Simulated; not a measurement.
# F6AuSb2, PBE: a self-consistent calculation at fixed positions

Program: an electronic-structure code (development build), plane waves with its own PAW datasets. The cell is a known structure type with other elements put in, then strained and with its atoms displaced. It was generated, and needn't be a real material.

## Input

Lengths are in Å, energies in eV and positions fractional. Keys for the starting density, mixing and convergence are left out.

```yaml
crystal:
  lattice:
    - [-0.00568, 4.082857, 4.073191]
    - [4.414675, -0.199517, 4.267028]
    - [4.3745, 4.236519, -0.159342]
  atoms:
    - { symbol: F, position: [0.781399, 0.201869, 0.22822] }
    - { symbol: F, position: [0.260646, 0.761855, 0.183377] }
    - { symbol: F, position: [0.232391, 0.842562, 0.745907] }
    - { symbol: F, position: [0.744465, 0.202001, 0.780471] }
    - { symbol: F, position: [0.193426, 0.245481, 0.795992] }
    - { symbol: F, position: [0.763715, 0.836207, 0.200761] }
    - { symbol: Au, position: [0.98186, 0.011985, 0.027334] }
    - { symbol: Sb, position: [0.302038, 0.276198, 0.164561] }
    - { symbol: Sb, position: [0.740389, 0.748189, 0.772608] }
kpoints:
  mp_grid: { grid: [4, 4, 4], shift: [0.0, 0.5, 0.5] }
magnetization:
  spin_polarized: false
scf:
  occupations: { method: fermi_dirac, width: 0.0619 }
  lower_state_search: "off"
hamiltonian:
  pseudopotentials: { kind: paw }
  xc: pbe
basis:
  ecutwfc: 420
```

## Result

- Free energy: -30953.9661 eV per cell, -3439.3296 eV per atom (its zero depends on the PAW datasets)
- Energy extrapolated to zero smearing: -30953.9199 eV per cell
- Valence electrons: 91
- k-points at the start of the run: 32
- Spin: not polarised

Electrons near each atom are the smooth valence density's integral over a sphere (radii in Å: F 0.96, Au 1.40, Sb 1.40). The spheres may overlap, only waves up to 11 Å⁻¹ are summed, and the values aren't ionic charges.

| Atom | Electrons |
|---|---|
| F 1 | 6.88 |
| F 2 | 6.72 |
| F 3 | 6.66 |
| F 4 | 6.65 |
| F 5 | 6.71 |
| F 6 | 6.94 |
| Au 7 | 19.87 |
| Sb 8 | 12.63 |
| Sb 9 | 12.63 |

Long-wave Fourier components of the smooth valence density, as its integral over the cell times exp(-iG·r), in electrons:

| h k l | d, Å | Re | Im |
|---|---|---|---|
| 0 1 0 | 5.135 | 24.7 | -2.38 |
| 0 0 1 | 5.072 | 31.3 | -0.47 |
| 1 0 0 | 4.827 | 14.7 | 2.59 |
| 1 1 1 | 4.819 | 21.3 | -2.52 |
| 0 1 1 | 4.397 | 5.95 | -5.74 |
| 1 0 1 | 4.248 | 5.31 | -1.11 |
| 1 1 0 | 4.239 | 6.89 | 5.18 |
| 0 1 -1 | 3.133 | 18.8 | -3.12 |
| 1 -1 0 | 3.071 | 19.4 | 5.89 |
| 1 2 1 | 3.063 | 22.9 | 4.84 |
| 1 0 -1 | 3.041 | 15.9 | -2.88 |
| 1 1 2 | 3.040 | 18.2 | -4.57 |
| 2 1 1 | 2.884 | 17.9 | -6.45 |
| 0 2 1 | 2.668 | 2.25 | -2.90 |

This state isn't known to be the ground state.
